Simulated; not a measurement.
# Au4Sb2La4, PBEsol: a self-consistent calculation at fixed positions

Program: an electronic-structure code (development build), plane waves with its own PAW datasets. The cell is a known structure type with other elements put in, then strained and with its atoms displaced. It was generated, and needn't be a real material.

## Input

Lengths are in Å, energies in eV and positions fractional. Keys for the starting density, mixing and convergence are left out.

```yaml
crystal:
  lattice:
    - [8.036617, 0.088802, 0.12552]
    - [0.088802, 8.194698, -0.059893]
    - [0.062099, -0.029631, 4.013]
  atoms:
    - { symbol: Au, position: [0.371727, 0.87695, 0.029349] }
    - { symbol: Au, position: [0.120741, 0.377836, 0.983474] }
    - { symbol: Au, position: [0.610715, 0.126368, 0.004428] }
    - { symbol: Au, position: [0.886515, 0.614377, 0.003656] }
    - { symbol: Sb, position: [0.998924, 0.993624, 0.993693] }
    - { symbol: Sb, position: [0.499728, 0.495503, 0.994464] }
    - { symbol: La, position: [0.171338, 0.687524, 0.506872] }
    - { symbol: La, position: [0.3189, 0.192756, 0.479078] }
    - { symbol: La, position: [0.819689, 0.32445, 0.463415] }
    - { symbol: La, position: [0.682941, 0.827834, 0.483599] }
kpoints:
  mp_grid: { grid: [3, 3, 5], shift: [0.0, 0.5, 0.0] }
magnetization:
  spin_polarized: false
scf:
  occupations: { method: fermi_dirac, width: 0.0683 }
  lower_state_search: "off"
hamiltonian:
  pseudopotentials: { kind: paw }
  xc: pbesol
basis:
  ecutwfc: 420
```

## Result

- Free energy: -89498.2865 eV per cell, -8949.8287 eV per atom (its zero depends on the PAW datasets)
- Energy extrapolated to zero smearing: -89498.2330 eV per cell
- Valence electrons: 150
- k-points at the start of the run: 23
- Spin: not polarised

Electrons near each atom are the smooth valence density's integral over a sphere (radii in Å: Au 1.40, Sb 1.40, La 1.40). The spheres may overlap, only waves up to 11 Å⁻¹ are summed, and the values aren't ionic charges.

| Atom | Electrons |
|---|---|
| Au 1 | 17.90 |
| Au 2 | 17.97 |
| Au 3 | 17.92 |
| Au 4 | 17.96 |
| Sb 5 | 13.06 |
| Sb 6 | 13.05 |
| La 7 | 8.22 |
| La 8 | 8.23 |
| La 9 | 8.20 |
| La 10 | 8.18 |

Long-wave Fourier components of the smooth valence density, as its integral over the cell times exp(-iG·r), in electrons:

| h k l | d, Å | Re | Im |
|---|---|---|---|
| 0 1 0 | 8.193 | -1.09 | -0.94 |
| 1 0 0 | 8.032 | 1.04 | -1.68 |
| 1 1 0 | 5.800 | -14.8 | 1.92 |
| 1 -1 0 | 5.673 | -15.9 | -3.22 |
| 0 2 0 | 4.096 | 8.72 | 3.27 |
| 2 0 0 | 4.016 | 11.8 | -0.02 |
| 0 0 1 | 4.011 | 55.2 | -3.62 |
| 1 2 0 | 3.682 | 23.8 | 2.60 |
| 2 1 0 | 3.638 | -23.2 | -1.25 |
| 1 0 1 | 3.634 | 0.86 | 1.64 |
| 0 1 -1 | 3.624 | -2.00 | 2.13 |
| 1 -2 0 | 3.617 | -20.9 | 1.29 |
| 0 1 1 | 3.581 | 0.36 | -3.49 |
| 2 -1 0 | 3.575 | 21.3 | 0.29 |

This state isn't known to be the ground state.
